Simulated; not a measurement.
# Au2Lu2O4, r2SCAN0: a self-consistent calculation at fixed positions

Program: an electronic-structure code (development build), plane waves with its own PAW datasets. The cell is a known structure type with other elements put in, then strained and with its atoms displaced. It was generated, and needn't be a real material.

## Input

Lengths are in Å, energies in eV and positions fractional. Keys for the starting density, mixing and convergence are left out.

```yaml
crystal:
  lattice:
    - [1.772316, 3.063679, 0.003452]
    - [-1.766868, 3.060533, 0.000145]
    - [0.011435, 0.007179, 12.238121]
  atoms:
    - { symbol: Au, position: [0.299377, 0.38103, 0.25906] }
    - { symbol: Au, position: [0.563095, 0.783933, 0.759126] }
    - { symbol: Lu, position: [0.032035, 0.987729, 0.99297] }
    - { symbol: Lu, position: [0.046758, 0.012566, 0.480518] }
    - { symbol: O, position: [0.329898, 0.354546, 0.063858] }
    - { symbol: O, position: [0.724746, 0.586828, 0.573202] }
    - { symbol: O, position: [0.397081, 0.293419, 0.408661] }
    - { symbol: O, position: [0.673692, 0.67524, 0.911286] }
kpoints:
  mp_grid: { grid: [4, 4, 1], shift: [0, 0, 0] }
magnetization:
  spin_polarized: false
scf:
  occupations: { method: cold, width: 0.0359 }
hamiltonian:
  pseudopotentials: { kind: paw }
  xc: r2scan0
basis:
  ecutwfc: 500
```

## Result

The hybrid ran on the mesh above. Its free energy and density were then corrected to a 6×6×2 mesh, by adding the change that an r2SCAN run showed between the two meshes.

- Free energy: -58078.6286 eV per cell, -7259.8286 eV per atom (its zero depends on the PAW datasets)
- Valence electrons: 112
- k-points at the start of the run: 10
- Spin: not polarised

Electrons near each atom are the smooth valence density's integral over a sphere (radii in Å: Au 1.40, Lu 1.40, O 0.95). The spheres may overlap, only waves up to 11 Å⁻¹ are summed, and the values aren't ionic charges.

| Atom | Electrons |
|---|---|
| Au 1 | 17.99 |
| Au 2 | 17.90 |
| Lu 3 | 23.03 |
| Lu 4 | 23.05 |
| O 5 | 5.75 |
| O 6 | 5.69 |
| O 7 | 5.90 |
| O 8 | 5.84 |

Long-wave Fourier components of the smooth valence density, as its integral over the cell times exp(-iG·r), in electrons:

| h k l | d, Å | Re | Im |
|---|---|---|---|
| 0 0 1 | 12.238 | 0.37 | -1.59 |
| 0 0 2 | 6.119 | 22.8 | 12.8 |
| 0 0 3 | 4.079 | 2.28 | -4.19 |
| 1 0 0 | 3.067 | 10.3 | -13.4 |
| 1 1 0 | 3.062 | 13.6 | -6.96 |
| 0 1 0 | 3.062 | 18.3 | 1.89 |
| 0 0 4 | 3.059 | 49.0 | 3.77 |
| 1 0 1 | 2.976 | -23.1 | -6.62 |
| 1 0 -1 | 2.973 | 23.0 | 7.39 |
| 1 1 1 | 2.971 | 27.0 | 0.40 |
| 0 1 -1 | 2.971 | 27.2 | -3.10 |
| 1 1 -1 | 2.970 | -26.9 | 7.30 |
| 0 1 1 | 2.970 | -25.3 | 13.9 |
| 1 0 2 | 2.744 | 41.8 | -0.36 |

This state isn't known to be the ground state.
